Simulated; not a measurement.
# Zn4Al8Se16, r2SCAN: a self-consistent calculation at fixed positions

Program: an electronic-structure code (development build), plane waves with its own PAW datasets. The cell is strained, with displaced atoms. It was generated, and needn't be a real material.

## Input

Lengths are in Å, energies in eV and positions fractional. Keys for the starting density, mixing and convergence are left out.

```yaml
crystal:
  lattice:
    - [-2.786024, 2.785928, 5.519943]
    - [8.366139, 2.783831, 5.525074]
    - [2.783927, 8.367195, -5.525752]
  atoms:
    - { symbol: Zn, position: [0.98894, 0.998266, 0.999544] }
    - { symbol: Zn, position: [0.496299, 0.502622, 0.997275] }
    - { symbol: Zn, position: [0.495517, 0.99652, 0.501153] }
    - { symbol: Zn, position: [0.997693, 0.498458, 0.505147] }
    - { symbol: Al, position: [0.998319, 0.126694, 0.623374] }
    - { symbol: Al, position: [0.496728, 0.623657, 0.624726] }
    - { symbol: Al, position: [0.488385, 0.124501, 0.122889] }
    - { symbol: Al, position: [0.997511, 0.627002, 0.12289] }
    - { symbol: Se, position: [0.123841, 0.196159, 0.063237] }
    - { symbol: Se, position: [0.628116, 0.693463, 0.058554] }
    - { symbol: Se, position: [0.623717, 0.202269, 0.556066] }
    - { symbol: Se, position: [0.123076, 0.695953, 0.562515] }
    - { symbol: Se, position: [0.101634, 0.062139, 0.431927] }
    - { symbol: Se, position: [0.612741, 0.562229, 0.431293] }
    - { symbol: Se, position: [0.627229, 0.060804, 0.93667] }
    - { symbol: Se, position: [0.110677, 0.555617, 0.938492] }
    - { symbol: Se, position: [0.632189, 0.433324, 0.814686] }
    - { symbol: Se, position: [0.142237, 0.935674, 0.812893] }
    - { symbol: Se, position: [0.141139, 0.436708, 0.308743] }
    - { symbol: Se, position: [0.63485, 0.935937, 0.305208] }
    - { symbol: Se, position: [0.119938, 0.303789, 0.697483] }
    - { symbol: Se, position: [0.612443, 0.809828, 0.695349] }
    - { symbol: Se, position: [0.636906, 0.316756, 0.188872] }
    - { symbol: Se, position: [0.123651, 0.811998, 0.197379] }
    - { symbol: Al, position: [0.998119, 0.251148, 0.249182] }
    - { symbol: Al, position: [0.501499, 0.749724, 0.254835] }
    - { symbol: Al, position: [0.511864, 0.251429, 0.752205] }
    - { symbol: Al, position: [0.004981, 0.748041, 0.750137] }
kpoints:
  mp_grid: { grid: [3, 2, 2], shift: [0.5, 0.0, 0.0] }
magnetization:
  spin_polarized: false
scf:
  occupations: { method: fermi_dirac }
  lower_state_search: "off"
hamiltonian:
  pseudopotentials: { kind: paw }
  xc: r2scan
basis:
  ecutwfc: 500
```

## Result

- Free energy: -105303.2217 eV per cell, -3760.8293 eV per atom (its zero depends on the PAW datasets)
- Energy extrapolated to zero smearing: -105303.2217 eV per cell
- Valence electrons: 328
- k-points at the start of the run: 8
- Spin: not polarised

Electrons near each atom are the smooth valence density's integral over a sphere (radii in Å: Zn 1.40, Al 1.40, Se 1.40). The spheres may overlap, only waves up to 11 Å⁻¹ are summed, and the values aren't ionic charges.

| Atom | Electrons |
|---|---|
| Zn 1 | 11.32 |
| Zn 2 | 11.32 |
| Zn 3 | 11.17 |
| Zn 4 | 11.21 |
| Al 5 | 2.22 |
| Al 6 | 2.16 |
| Al 7 | 2.13 |
| Al 8 | 2.21 |
| Se 9 | 15.20 |
| Se 10 | 15.18 |
| Se 11 | 15.16 |
| Se 12 | 15.19 |
| Se 13 | 15.18 |
| Se 14 | 15.19 |
| Se 15 | 15.20 |
| Se 16 | 15.17 |
| Se 17 | 15.20 |
| Se 18 | 15.14 |
| Se 19 | 15.15 |
| Se 20 | 15.18 |
| Se 21 | 15.17 |
| Se 22 | 15.14 |
| Se 23 | 15.18 |
| Se 24 | 15.16 |
| Al 25 | 2.28 |
| Al 26 | 2.21 |
| Al 27 | 2.19 |
| Al 28 | 2.13 |

Long-wave Fourier components of the smooth valence density, as the integral over the cell of the density times exp(-iG·r), in electrons:

| h k l | d, Å | Re | Im |
|---|---|---|---|
| 0 0 1 | 9.960 | 2.18 | -0.94 |
| 0 1 0 | 9.959 | -0.90 | -0.48 |
| 0 1 1 | 7.885 | -0.22 | -0.55 |
| 0 1 -1 | 6.423 | -0.86 | -0.60 |
| 1 0 0 | 6.415 | 1.31 | 1.91 |
| 1 0 -1 | 6.142 | -1.00 | 3.47 |
| 1 1 0 | 6.142 | 3.40 | -2.69 |
| 1 1 -1 | 5.523 | 25.5 | 1.44 |
| 0 0 2 | 4.980 | 30.3 | -0.95 |
| 0 2 0 | 4.980 | 29.8 | 0.76 |
| 1 1 1 | 4.976 | 30.2 | 1.81 |
| 1 -1 -1 | 4.976 | 29.4 | 1.71 |
| 0 1 2 | 4.865 | -1.71 | -0.49 |
| 0 2 1 | 4.865 | 2.88 | -1.54 |

This state isn't known to be the ground state.
